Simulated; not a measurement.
# Cs2H4Ni, a composed functional: a self-consistent calculation at fixed positions

Program: an electronic-structure code (development build), plane waves with its own PAW datasets. The cell is a known structure type with other elements put in, at an estimated volume. It was generated, and needn't be a real material.

## Input

Lengths are in Å, energies in eV and positions fractional. Keys for the starting density, mixing and convergence are left out.

```yaml
crystal:
  lattice:
    - [0.0, 4.32043, 0.0]
    - [4.32043, 0.0, 0.0]
    - [2.160215, 2.160215, -7.37483]
  atoms:
    - { symbol: Cs, position: [0.358, 0.358, 0.284] }
    - { symbol: Cs, position: [0.642, 0.642, 0.716] }
    - { symbol: H, position: [0.5, 0.0, 0.0] }
    - { symbol: H, position: [0.0, 0.5, 0.0] }
    - { symbol: Ni, position: [0.0, 0.0, 0.0] }
    - { symbol: H, position: [0.137, 0.137, 0.726] }
    - { symbol: H, position: [0.863, 0.863, 0.274] }
kpoints:
  mp_grid: { grid: [3, 3, 1], shift: [0, 0, 0] }
magnetization:
  spin_polarized: false
scf:
  occupations: { method: gaussian, width: 0.0255 }
hamiltonian:
  pseudopotentials: { kind: paw }
  xc: { preset: r2scan0, exx: 0.312 }
basis:
  ecutwfc: 500
```

## Result

The hybrid ran on the mesh above. Its free energy and density were then corrected to a 4×4×3 mesh, by adding the change that an r2SCAN run showed between the two meshes.

- Free energy: -17277.2443 eV per cell, -2468.1778 eV per atom (its zero depends on the PAW datasets)
- Valence electrons: 40
- k-points at the start of the run: 4
- Spin: not polarised

Electrons near each atom are the smooth valence density's integral over a sphere (radii in Å: Cs 1.40, H 0.66, Ni 1.38). The spheres may overlap, only waves up to 11 Å⁻¹ are summed, and the values aren't ionic charges.

| Atom | Electrons |
|---|---|
| Cs 1 | 6.71 |
| Cs 2 | 6.71 |
| H 3 | 0.59 |
| H 4 | 0.59 |
| Ni 5 | 16.97 |
| H 6 | 0.60 |
| H 7 | 0.60 |

Long-wave Fourier components of the smooth valence density, as its integral over the cell times exp(-iG·r), in electrons:

| h k l | d, Å | Re | Im |
|---|---|---|---|
| 0 0 1 | 7.375 | 15.8 | 0.00 |
| 0 1 0 | 4.146 | 10.4 | 0.00 |
| 0 1 1 | 4.146 | 10.4 | 0.00 |
| 1 0 0 | 4.146 | 10.4 | 0.00 |
| 1 0 1 | 4.146 | 10.4 | 0.00 |
| 0 0 2 | 3.687 | 7.00 | 0.00 |
| 0 1 2 | 3.245 | 18.8 | 0.00 |
| 0 1 -1 | 3.245 | 18.8 | 0.00 |
| 1 0 2 | 3.245 | 18.8 | 0.00 |
| 1 0 -1 | 3.245 | 18.8 | 0.00 |
| 1 1 1 | 3.055 | 19.8 | 0.00 |
| 1 -1 0 | 3.055 | 19.8 | 0.00 |
| 1 1 0 | 2.822 | 10.2 | 0.00 |
| 1 1 2 | 2.822 | 10.2 | 0.00 |

A later search on this cell and these settings reached a state 36 meV per atom lower, so the state above isn't the ground state.
